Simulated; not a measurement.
# Si8Ta8Ir8, a composed functional: a self-consistent calculation at fixed positions

Program: an electronic-structure code (development build), plane waves with its own PAW datasets. The cell is disordered. It was generated, and needn't be a real material.

## Input

Lengths are in Å, energies in eV and positions fractional. Keys for the starting density, mixing and convergence are left out.

```yaml
crystal:
  lattice:
    - [7.692913, -0.117504, 0.848784]
    - [0.521541, 6.596847, -0.57409]
    - [-0.485332, -1.28435, 7.860798]
  atoms:
    - { symbol: Si, position: [0.424097, 0.385477, 0.455844] }
    - { symbol: Si, position: [0.408698, 0.950739, 0.009968] }
    - { symbol: Si, position: [0.201601, 0.583775, 0.924351] }
    - { symbol: Si, position: [0.147598, 0.297177, 0.732891] }
    - { symbol: Si, position: [0.944227, 0.702953, 0.041145] }
    - { symbol: Si, position: [0.956245, 0.063832, 0.585042] }
    - { symbol: Si, position: [0.165699, 0.516304, 0.567876] }
    - { symbol: Si, position: [0.816475, 0.280168, 0.861803] }
    - { symbol: Ta, position: [0.536357, 0.972608, 0.301019] }
    - { symbol: Ta, position: [0.537864, 0.057988, 0.713746] }
    - { symbol: Ta, position: [0.724522, 0.342974, 0.573] }
    - { symbol: Ta, position: [0.881776, 0.730894, 0.664347] }
    - { symbol: Ta, position: [0.105636, 0.963681, 0.905638] }
    - { symbol: Ta, position: [0.734276, 0.979938, 0.989049] }
    - { symbol: Ta, position: [0.059843, 0.704897, 0.334013] }
    - { symbol: Ta, position: [0.684711, 0.408182, 0.176202] }
    - { symbol: Ir, position: [0.02703, 0.366455, 0.070421] }
    - { symbol: Ir, position: [0.201088, 0.103475, 0.24336] }
    - { symbol: Ir, position: [0.595806, 0.683321, 0.479902] }
    - { symbol: Ir, position: [0.257239, 0.990064, 0.524052] }
    - { symbol: Ir, position: [0.880357, 0.053681, 0.298229] }
    - { symbol: Ir, position: [0.353212, 0.301695, 0.996743] }
    - { symbol: Ir, position: [0.376576, 0.710653, 0.72973] }
    - { symbol: Ir, position: [0.578797, 0.53188, 0.896838] }
kpoints:
  mp_grid: { grid: [3, 3, 3], shift: [0.0, 0.5, 0.5] }
magnetization:
  spin_polarized: false
scf:
  occupations: { method: fermi_dirac }
  lower_state_search: "off"
hamiltonian:
  pseudopotentials: { kind: paw }
  xc: { exchange: r2scan, correlation: pbe }
basis:
  ecutwfc: 500
```

## Result

- Free energy: -180219.4729 eV per cell, -7509.1447 eV per atom (its zero depends on the PAW datasets)
- Energy extrapolated to zero smearing: -180219.2415 eV per cell
- Valence electrons: 272
- k-points at the start of the run: 14
- Spin: not polarised

Electrons near each atom are the smooth valence density's integral over a sphere (radii in Å: Si 1.40, Ta 1.40, Ir 1.40). The spheres may overlap, only waves up to 11 Å⁻¹ are summed, and the values aren't ionic charges.

| Atom | Electrons |
|---|---|
| Si 1 | 3.73 |
| Si 2 | 4.21 |
| Si 3 | 4.34 |
| Si 4 | 4.08 |
| Si 5 | 4.05 |
| Si 6 | 4.16 |
| Si 7 | 4.07 |
| Si 8 | 4.11 |
| Ta 9 | 11.14 |
| Ta 10 | 11.22 |
| Ta 11 | 11.40 |
| Ta 12 | 11.33 |
| Ta 13 | 11.38 |
| Ta 14 | 11.51 |
| Ta 15 | 11.16 |
| Ta 16 | 11.08 |
| Ir 17 | 16.48 |
| Ir 18 | 16.15 |
| Ir 19 | 16.31 |
| Ir 20 | 16.33 |
| Ir 21 | 16.23 |
| Ir 22 | 16.31 |
| Ir 23 | 16.56 |
| Ir 24 | 16.16 |

Long-wave Fourier components of the smooth valence density, as the integral over the cell of the density times exp(-iG·r), in electrons:

| h k l | d, Å | Re | Im |
|---|---|---|---|
| 1 0 0 | 7.713 | -11.5 | -1.02 |
| 0 0 1 | 7.710 | 5.32 | -0.83 |
| 0 1 0 | 6.417 | 20.4 | -2.52 |
| 0 1 -1 | 5.691 | 7.02 | -13.5 |
| 1 0 1 | 5.641 | 10.3 | -32.3 |
| 1 0 -1 | 5.282 | 3.91 | 20.9 |
| 1 1 0 | 5.107 | 8.60 | -25.2 |
| 1 -1 0 | 4.775 | 16.1 | -10.1 |
| 1 1 -1 | 4.606 | -4.88 | 5.63 |
| 1 -1 1 | 4.553 | 13.7 | 6.74 |
| 0 1 1 | 4.413 | -39.6 | -46.3 |
| 1 1 1 | 3.978 | -6.58 | 26.9 |
| 2 0 0 | 3.856 | 0.60 | -16.5 |
| 0 0 2 | 3.855 | 8.35 | 1.59 |

This state isn't known to be the ground state.
